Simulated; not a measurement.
# Hg4Br4S4Cu4, a composed functional: a self-consistent calculation at fixed positions

Program: an electronic-structure code (development build), plane waves with its own PAW datasets. The cell is strained, with displaced atoms. It was generated, and needn't be a real material.

## Input

Lengths are in Å, energies in eV and positions fractional. Keys for the starting density, mixing and convergence are left out.

```yaml
crystal:
  lattice:
    - [9.679825, -0.062424, -0.082116]
    - [-0.057277, 9.088631, 0.128463]
    - [-0.033949, 0.057882, 4.253712]
  atoms:
    - { symbol: Hg, position: [0.245792, 0.217804, 0.486879] }
    - { symbol: Hg, position: [0.757097, 0.79125, 0.502327] }
    - { symbol: Br, position: [0.239006, 0.978912, 0.961467] }
    - { symbol: Br, position: [0.755313, 0.022694, 0.008732] }
    - { symbol: Hg, position: [0.506931, 0.500873, 0.476435] }
    - { symbol: Hg, position: [0.001858, 0.512344, 0.472629] }
    - { symbol: S, position: [0.487197, 0.231152, 0.491141] }
    - { symbol: S, position: [0.520889, 0.764461, 0.490567] }
    - { symbol: S, position: [0.993992, 0.749541, 0.516959] }
    - { symbol: S, position: [0.002643, 0.237418, 0.516039] }
    - { symbol: Br, position: [0.242306, 0.518896, 0.008618] }
    - { symbol: Br, position: [0.735795, 0.468909, 0.00254] }
    - { symbol: Cu, position: [0.577665, 0.203345, 0.008947] }
    - { symbol: Cu, position: [0.415562, 0.798387, 0.009189] }
    - { symbol: Cu, position: [0.078859, 0.794987, 0.998237] }
    - { symbol: Cu, position: [0.918651, 0.200495, 0.004185] }
kpoints:
  mp_grid: { grid: [2, 2, 4], shift: [0.0, 0.5, 0.5] }
magnetization:
  spin_polarized: false
scf:
  occupations: { method: fermi_dirac, width: 0.028 }
  lower_state_search: "off"
hamiltonian:
  pseudopotentials: { kind: paw }
  xc: { exchange: { pbe: 0.13, slater: 0.87 }, correlation: pbesol }
basis:
  ecutwfc: 420
```

## Result

- Free energy: -94306.7400 eV per cell, -5894.1713 eV per atom (its zero depends on the PAW datasets)
- Energy extrapolated to zero smearing: -94306.7400 eV per cell
- Valence electrons: 208
- k-points at the start of the run: 8
- Spin: not polarised

Electrons near each atom are the smooth valence density's integral over a sphere (radii in Å: Hg 1.40, Br 1.40, S 1.32, Cu 1.40). The spheres may overlap, only waves up to 11 Å⁻¹ are summed, and the values aren't ionic charges.

| Atom | Electrons |
|---|---|
| Hg 1 | 18.66 |
| Hg 2 | 18.71 |
| Br 3 | 6.17 |
| Br 4 | 6.18 |
| Hg 5 | 18.57 |
| Hg 6 | 18.72 |
| S 7 | 5.39 |
| S 8 | 5.42 |
| S 9 | 5.64 |
| S 10 | 5.37 |
| Br 11 | 5.96 |
| Br 12 | 5.96 |
| Cu 13 | 18.53 |
| Cu 14 | 18.44 |
| Cu 15 | 18.64 |
| Cu 16 | 18.66 |

Long-wave Fourier components of the smooth valence density, as its integral over the cell times exp(-iG·r), in electrons:

| h k l | d, Å | Re | Im |
|---|---|---|---|
| 1 0 0 | 9.678 | 1.91 | 0.54 |
| 0 1 0 | 9.085 | -5.91 | 0.87 |
| 1 -1 0 | 6.665 | 0.12 | -1.91 |
| 1 1 0 | 6.583 | 0.88 | 2.93 |
| 2 0 0 | 4.839 | 33.2 | -2.14 |
| 0 2 0 | 4.543 | -50.2 | -1.80 |
| 2 -1 0 | 4.293 | -25.7 | 2.44 |
| 0 0 1 | 4.252 | 6.30 | -7.24 |
| 2 1 0 | 4.249 | -27.6 | 4.74 |
| 1 -2 0 | 4.132 | -4.88 | 4.50 |
| 1 2 0 | 4.093 | 2.59 | -2.03 |
| 1 0 -1 | 3.916 | -0.56 | -3.28 |
| 0 1 1 | 3.893 | 38.1 | 3.53 |
| 1 0 1 | 3.870 | -0.73 | 1.24 |

This state isn't known to be the ground state.
